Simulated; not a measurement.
# Mn2O6Pb2, r2SCAN: a self-consistent calculation at fixed positions

Program: an electronic-structure code (development build), plane waves with its own PAW datasets. The cell is a known structure type with other elements put in, at an estimated volume. It was generated, and needn't be a real material.

## Input

Lengths are in Å, energies in eV and positions fractional. Keys for the starting density, mixing and convergence are left out.

```yaml
crystal:
  lattice:
    - [0.0, 3.75661857, 3.75661857]
    - [3.75661857, 0.0, 3.75661857]
    - [3.75661857, 3.75661857, 0.0]
  atoms:
    - { symbol: Mn, position: [0.0, 0.0, 0.0], spin: 3.0 }
    - { symbol: Mn, position: [0.5, 0.5, 0.5], spin: -3.0 }
    - { symbol: O, position: [0.75, 0.25, 0.25] }
    - { symbol: O, position: [0.25, 0.75, 0.75] }
    - { symbol: O, position: [0.25, 0.75, 0.25] }
    - { symbol: O, position: [0.75, 0.25, 0.75] }
    - { symbol: O, position: [0.25, 0.25, 0.75] }
    - { symbol: O, position: [0.75, 0.75, 0.25] }
    - { symbol: Pb, position: [0.25, 0.25, 0.25] }
    - { symbol: Pb, position: [0.75, 0.75, 0.75] }
kpoints:
  mp_grid: { grid: [4, 4, 4], shift: [0.0, 0.0, 0.0] }
magnetization:
  spin_polarized: true
scf:
  occupations: { method: fermi_dirac, width: 0.0158 }
hamiltonian:
  pseudopotentials: { kind: paw }
  xc: r2scan
basis:
  ecutwfc: 500
```

## Result

- Free energy: -35061.6591 eV per cell, -3506.1659 eV per atom (its zero depends on the PAW datasets)
- Energy extrapolated to zero smearing: -35061.6590 eV per cell
- Valence electrons: 94
- k-points at the start of the run: 8
- Spin: collinear
- Total spin moment of the cell: about 0.0 μB

Electrons near each atom are the smooth valence density's integral over a sphere (radii in Å: Mn 1.40, O 0.95, Pb 1.40). The spheres may overlap, only waves up to 11 Å⁻¹ are summed, and the values aren't ionic charges. The spin moments are the program's own, from other spheres that don't overlap.

| Atom | Electrons | Spin moment, μB |
|---|---|---|
| Mn 1 | 16.03 | 2.30 |
| Mn 2 | 16.03 | -2.30 |
| O 3 | 5.77 | 0.00 |
| O 4 | 5.77 | 0.00 |
| O 5 | 5.77 | 0.00 |
| O 6 | 5.77 | 0.00 |
| O 7 | 5.77 | 0.00 |
| O 8 | 5.77 | 0.00 |
| Pb 9 | 11.88 | 0.00 |
| Pb 10 | 11.88 | 0.00 |

Long-wave Fourier components of the smooth valence density, as its integral over the cell times exp(-iG·r), in electrons:

| h k l | d, Å | Re | Im |
|---|---|---|---|
| 0 1 1 | 3.757 | 14.7 | 0.00 |
| 1 0 1 | 3.757 | 14.7 | 0.00 |
| 1 1 0 | 3.757 | 14.7 | 0.00 |
| 1 1 2 | 2.656 | 23.6 | 0.00 |
| 1 2 1 | 2.656 | 23.6 | 0.00 |
| 1 -1 0 | 2.656 | 23.6 | 0.00 |
| 2 1 1 | 2.656 | 23.6 | 0.00 |
| 0 1 -1 | 2.656 | 23.6 | 0.00 |
| 1 0 -1 | 2.656 | 23.6 | 0.00 |
| 0 2 0 | 2.169 | -14.2 | 0.00 |
| 2 0 0 | 2.169 | -14.2 | 0.00 |
| 2 2 2 | 2.169 | -14.2 | 0.00 |
| 0 0 2 | 2.169 | -14.2 | 0.00 |
| 0 2 2 | 1.878 | 38.2 | 0.00 |

This state isn't known to be the ground state.
